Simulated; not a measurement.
# La4Sn10, r2SCAN: a self-consistent calculation at fixed positions

Program: an electronic-structure code (development build), plane waves with its own PAW datasets. The cell is disordered. It was generated, and needn't be a real material.

## Input

Lengths are in Å, energies in eV and positions fractional. Keys for the starting density, mixing and convergence are left out.

```yaml
crystal:
  lattice:
    - [7.218485, -0.956769, 1.134298]
    - [0.126194, 7.067305, 1.29313]
    - [1.132231, -0.73244, 8.131463]
  atoms:
    - { symbol: La, position: [0.046505, 0.192094, 0.940485] }
    - { symbol: La, position: [0.352899, 0.868352, 0.598374] }
    - { symbol: La, position: [0.392562, 0.565667, 0.96575] }
    - { symbol: La, position: [0.569261, 0.23467, 0.232412] }
    - { symbol: Sn, position: [0.505154, 0.182245, 0.799377] }
    - { symbol: Sn, position: [0.242635, 0.937483, 0.174401] }
    - { symbol: Sn, position: [0.912769, 0.926871, 0.64005] }
    - { symbol: Sn, position: [0.879278, 0.546159, 0.779247] }
    - { symbol: Sn, position: [0.188073, 0.285357, 0.532439] }
    - { symbol: Sn, position: [0.669177, 0.926595, 0.970519] }
    - { symbol: Sn, position: [0.623107, 0.511828, 0.568023] }
    - { symbol: Sn, position: [0.063528, 0.620959, 0.418389] }
    - { symbol: Sn, position: [0.570063, 0.677351, 0.266742] }
    - { symbol: Sn, position: [0.941687, 0.171682, 0.349066] }
kpoints:
  mp_grid: { grid: [3, 3, 3], shift: [0.5, 0.0, 0.5] }
magnetization:
  spin_polarized: false
scf:
  occupations: { method: fermi_dirac }
  lower_state_search: "off"
hamiltonian:
  pseudopotentials: { kind: paw }
  xc: r2scan
basis:
  ecutwfc: 500
```

## Result

- Free energy: -85445.9004 eV per cell, -6103.2786 eV per atom (its zero depends on the PAW datasets)
- Energy extrapolated to zero smearing: -85445.7529 eV per cell
- Valence electrons: 184
- k-points at the start of the run: 14
- Spin: not polarised

Electrons near each atom are the smooth valence density's integral over a sphere (radii in Å: La 1.40, Sn 1.40). The spheres may overlap, only waves up to 11 Å⁻¹ are summed, and the values aren't ionic charges.

| Atom | Electrons |
|---|---|
| La 1 | 8.28 |
| La 2 | 8.24 |
| La 3 | 8.26 |
| La 4 | 8.26 |
| Sn 5 | 12.38 |
| Sn 6 | 12.32 |
| Sn 7 | 12.40 |
| Sn 8 | 12.28 |
| Sn 9 | 12.38 |
| Sn 10 | 12.50 |
| Sn 11 | 12.35 |
| Sn 12 | 12.32 |
| Sn 13 | 12.35 |
| Sn 14 | 12.34 |

Long-wave Fourier components of the smooth valence density, as the integral over the cell of the density times exp(-iG·r), in electrons:

| h k l | d, Å | Re | Im |
|---|---|---|---|
| 0 0 1 | 7.808 | -16.4 | 5.56 |
| 0 1 0 | 7.106 | 5.22 | -1.46 |
| 1 0 0 | 6.987 | -2.47 | 4.64 |
| 1 0 1 | 6.251 | -33.2 | 8.56 |
| 0 1 1 | 5.611 | 22.0 | -4.61 |
| 1 -1 0 | 5.299 | 10.9 | 0.51 |
| 0 1 -1 | 4.960 | 11.8 | 5.20 |
| 1 1 0 | 4.716 | -1.22 | -12.9 |
| 1 -1 1 | 4.706 | 4.74 | 12.3 |
| 1 1 1 | 4.681 | -21.6 | -13.5 |
| 1 0 -1 | 4.556 | -8.53 | 2.59 |
| 1 -1 -1 | 4.122 | -21.4 | 3.25 |
| 1 0 2 | 3.968 | -1.12 | -2.09 |
| 0 0 2 | 3.904 | -2.23 | 3.27 |

This state isn't known to be the ground state.
